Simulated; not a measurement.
# OsSb, a composed functional: a self-consistent calculation at fixed positions

Program: an electronic-structure code (development build), plane waves with its own PAW datasets. The cell is a known structure type with other elements put in, at an estimated volume. It was generated, and needn't be a real material.

## Input

Lengths are in Å, energies in eV and positions fractional. Keys for the starting density, mixing and convergence are left out.

```yaml
crystal:
  lattice:
    - [3.298671, 0.0, 0.0]
    - [0.0, 3.298671, 0.0]
    - [0.0, 0.0, 4.11044]
  atoms:
    - { symbol: Os, position: [0.0, 0.0, 0.0] }
    - { symbol: Sb, position: [0.5, 0.5, 0.5] }
kpoints:
  mp_grid: { grid: [6, 6, 5], shift: [0.0, 0.0, 0.0] }
magnetization:
  spin_polarized: false
scf:
  occupations: { method: gaussian, width: 0.1725 }
  lower_state_search: "off"
hamiltonian:
  pseudopotentials: { kind: paw }
  xc:
    exchange: { pbe: { weight: 1.0, kappa: 0.82, mu: 0.2715 } }
    correlation: pbesol
basis:
  ecutwfc: 420
```

## Result

- Free energy: -18013.3895 eV per cell, -9006.6947 eV per atom (its zero depends on the PAW datasets)
- Energy extrapolated to zero smearing: -18013.3730 eV per cell
- Valence electrons: 31
- k-points at the start of the run: 30
- Spin: not polarised

Electrons near each atom are the smooth valence density's integral over a sphere (radii in Å: Os 1.40, Sb 1.40). The spheres may overlap, only waves up to 11 Å⁻¹ are summed, and the values aren't ionic charges.

| Atom | Electrons |
|---|---|
| Os 1 | 14.43 |
| Sb 2 | 12.95 |

Long-wave Fourier components of the smooth valence density, as its integral over the cell times exp(-iG·r), in electrons:

| h k l | d, Å | Re | Im |
|---|---|---|---|
| 0 0 1 | 4.110 | 0.76 | 0.00 |
| 0 1 0 | 3.299 | 0.43 | 0.00 |
| 1 0 0 | 3.299 | 0.43 | 0.00 |
| 0 1 1 | 2.573 | 15.2 | 0.00 |
| 0 1 -1 | 2.573 | 15.2 | 0.00 |
| 1 0 1 | 2.573 | 15.2 | 0.00 |
| 1 0 -1 | 2.573 | 15.2 | 0.00 |
| 1 1 0 | 2.333 | 13.6 | 0.00 |
| 1 -1 0 | 2.333 | 13.6 | 0.00 |
| 0 0 2 | 2.055 | 11.3 | 0.00 |
| 1 1 1 | 2.029 | -0.71 | 0.00 |
| 1 1 -1 | 2.029 | -0.71 | 0.00 |
| 1 -1 1 | 2.029 | -0.71 | 0.00 |
| 1 -1 -1 | 2.029 | -0.71 | 0.00 |

This state isn't known to be the ground state.
